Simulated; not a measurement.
# Ag2P2Eu2, r2SCAN: a self-consistent calculation at fixed positions

Program: an electronic-structure code (development build), plane waves with its own PAW datasets. The cell is strained, with displaced atoms. It was generated, and needn't be a real material.

## Input

Lengths are in Å, energies in eV and positions fractional. Keys for the starting density, mixing and convergence are left out.

```yaml
crystal:
  lattice:
    - [2.294239, 3.809532, -0.036758]
    - [-2.046782, 3.666662, 0.023736]
    - [-0.110899, -0.013783, 8.244953]
  atoms:
    - { symbol: Ag, position: [0.301235, 0.374295, 0.756257] }
    - { symbol: Ag, position: [0.645918, 0.686408, 0.258878] }
    - { symbol: P, position: [0.344479, 0.352554, 0.245869] }
    - { symbol: P, position: [0.674179, 0.681963, 0.724348] }
    - { symbol: Eu, position: [0.993512, 0.013092, 0.99626] }
    - { symbol: Eu, position: [0.987598, 0.993054, 0.517408] }
kpoints:
  mp_grid: { grid: [5, 5, 3], shift: [0.0, 0.5, 0.5] }
magnetization:
  spin_polarized: false
scf:
  occupations: { method: fermi_dirac }
  lower_state_search: standard
hamiltonian:
  pseudopotentials: { kind: paw }
  xc: r2scan
basis:
  ecutwfc: 500
```

## Result

- Free energy: -34276.5457 eV per cell, -5712.7576 eV per atom (its zero depends on the PAW datasets)
- Energy extrapolated to zero smearing: -34276.3829 eV per cell
- Valence electrons: 82
- k-points at the start of the run: 38
- Spin: not polarised

Electrons near each atom are the smooth valence density's integral over a sphere (radii in Å: Ag 1.40, P 1.39, Eu 1.40). The spheres may overlap, only waves up to 11 Å⁻¹ are summed, and the values aren't ionic charges.

| Atom | Electrons |
|---|---|
| Ag 1 | 18.31 |
| Ag 2 | 18.30 |
| P 3 | 4.60 |
| P 4 | 4.64 |
| Eu 5 | 14.70 |
| Eu 6 | 14.73 |

Long-wave Fourier components of the smooth valence density, as its integral over the cell times exp(-iG·r), in electrons:

| h k l | d, Å | Re | Im |
|---|---|---|---|
| 0 0 1 | 8.243 | -0.81 | 1.99 |
| 0 0 2 | 4.121 | -12.0 | -0.32 |
| 1 0 0 | 3.859 | 6.79 | -0.73 |
| 1 1 0 | 3.732 | 6.47 | 1.71 |
| 0 1 0 | 3.644 | 4.12 | 2.89 |
| 1 0 -1 | 3.530 | -19.5 | -7.81 |
| 1 0 1 | 3.462 | 20.5 | 3.79 |
| 1 1 -1 | 3.402 | 20.8 | -1.56 |
| 1 1 1 | 3.397 | -19.8 | 1.13 |
| 0 1 1 | 3.360 | 18.4 | -5.26 |
| 0 1 -1 | 3.306 | -18.1 | -0.34 |
| 1 0 -2 | 2.853 | 30.5 | 5.35 |
| 1 0 2 | 2.782 | 30.4 | 0.52 |
| 1 1 -2 | 2.769 | 29.8 | 2.35 |

This state isn't known to be the ground state.
